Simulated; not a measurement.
# Sm6Ge10, r2SCAN: a self-consistent calculation at fixed positions

Program: an electronic-structure code (development build), plane waves with its own PAW datasets. The cell is strained, with displaced atoms. It was generated, and needn't be a real material.

## Input

Lengths are in Å, energies in eV and positions fractional. Keys for the starting density, mixing and convergence are left out.

```yaml
crystal:
  lattice:
    - [6.958847, 0.045309, 0.00203]
    - [-3.440184, 6.007757, -0.004918]
    - [0.002489, -0.005527, 8.53664]
  atoms:
    - { symbol: Sm, position: [0.386038, 0.979282, 0.994822] }
    - { symbol: Sm, position: [0.695219, 0.661165, 0.542112] }
    - { symbol: Sm, position: [0.983295, 0.376055, 0.992727] }
    - { symbol: Sm, position: [0.362872, 0.010435, 0.529595] }
    - { symbol: Sm, position: [0.722137, 0.708509, 0.015893] }
    - { symbol: Sm, position: [0.011209, 0.312384, 0.490791] }
    - { symbol: Ge, position: [0.337241, 0.363283, 0.246023] }
    - { symbol: Ge, position: [0.964663, 0.647661, 0.263574] }
    - { symbol: Ge, position: [0.691103, 0.072925, 0.227563] }
    - { symbol: Ge, position: [0.328399, 0.452251, 0.77759] }
    - { symbol: Ge, position: [0.665604, 0.02588, 0.760748] }
    - { symbol: Ge, position: [0.103925, 0.699025, 0.768732] }
    - { symbol: Ge, position: [0.295072, 0.671005, 0.242377] }
    - { symbol: Ge, position: [0.698231, 0.316653, 0.780227] }
    - { symbol: Ge, position: [0.923369, 0.91293, 0.251712] }
    - { symbol: Ge, position: [0.012846, 0.980342, 0.767787] }
kpoints:
  mp_grid: { grid: [3, 3, 2], shift: [0.0, 0.0, 0.0] }
magnetization:
  spin_polarized: false
scf:
  occupations: { method: fermi_dirac }
  lower_state_search: standard
hamiltonian:
  pseudopotentials: { kind: paw }
  xc: r2scan
basis:
  ecutwfc: 500
```

## Result

- Free energy: -92550.4756 eV per cell, -5784.4047 eV per atom (its zero depends on the PAW datasets)
- Energy extrapolated to zero smearing: -92550.0281 eV per cell
- Valence electrons: 236
- k-points at the start of the run: 10
- Spin: not polarised

Electrons near each atom are the smooth valence density's integral over a sphere (radii in Å: Sm 1.40, Ge 1.40). The spheres may overlap, only waves up to 11 Å⁻¹ are summed, and the values aren't ionic charges.

| Atom | Electrons |
|---|---|
| Sm 1 | 13.88 |
| Sm 2 | 13.70 |
| Sm 3 | 13.94 |
| Sm 4 | 13.71 |
| Sm 5 | 13.89 |
| Sm 6 | 13.72 |
| Ge 7 | 12.96 |
| Ge 8 | 13.72 |
| Ge 9 | 13.10 |
| Ge 10 | 12.82 |
| Ge 11 | 13.77 |
| Ge 12 | 13.24 |
| Ge 13 | 13.37 |
| Ge 14 | 13.81 |
| Ge 15 | 13.72 |
| Ge 16 | 13.16 |

Long-wave Fourier components of the smooth valence density, as its integral over the cell times exp(-iG·r), in electrons:

| h k l | d, Å | Re | Im |
|---|---|---|---|
| 0 0 1 | 8.537 | 11.1 | 4.95 |
| 1 0 0 | 6.061 | 16.1 | 7.87 |
| 0 1 0 | 6.030 | 5.50 | 12.2 |
| 1 -1 0 | 5.993 | -12.3 | 6.45 |
| 1 0 -1 | 4.943 | 3.95 | 10.0 |
| 1 0 1 | 4.942 | -6.51 | -0.56 |
| 0 1 -1 | 4.928 | -14.2 | -0.61 |
| 0 1 1 | 4.922 | 13.2 | 9.04 |
| 1 -1 1 | 4.908 | -0.58 | -5.41 |
| 1 -1 -1 | 4.902 | -19.0 | 10.1 |
| 0 0 2 | 4.268 | -46.0 | 3.14 |
| 1 1 0 | 3.501 | -11.2 | 25.5 |
| 1 0 -2 | 3.490 | -16.0 | -5.90 |
| 1 0 2 | 3.490 | -5.84 | 14.5 |

This state isn't known to be the ground state.
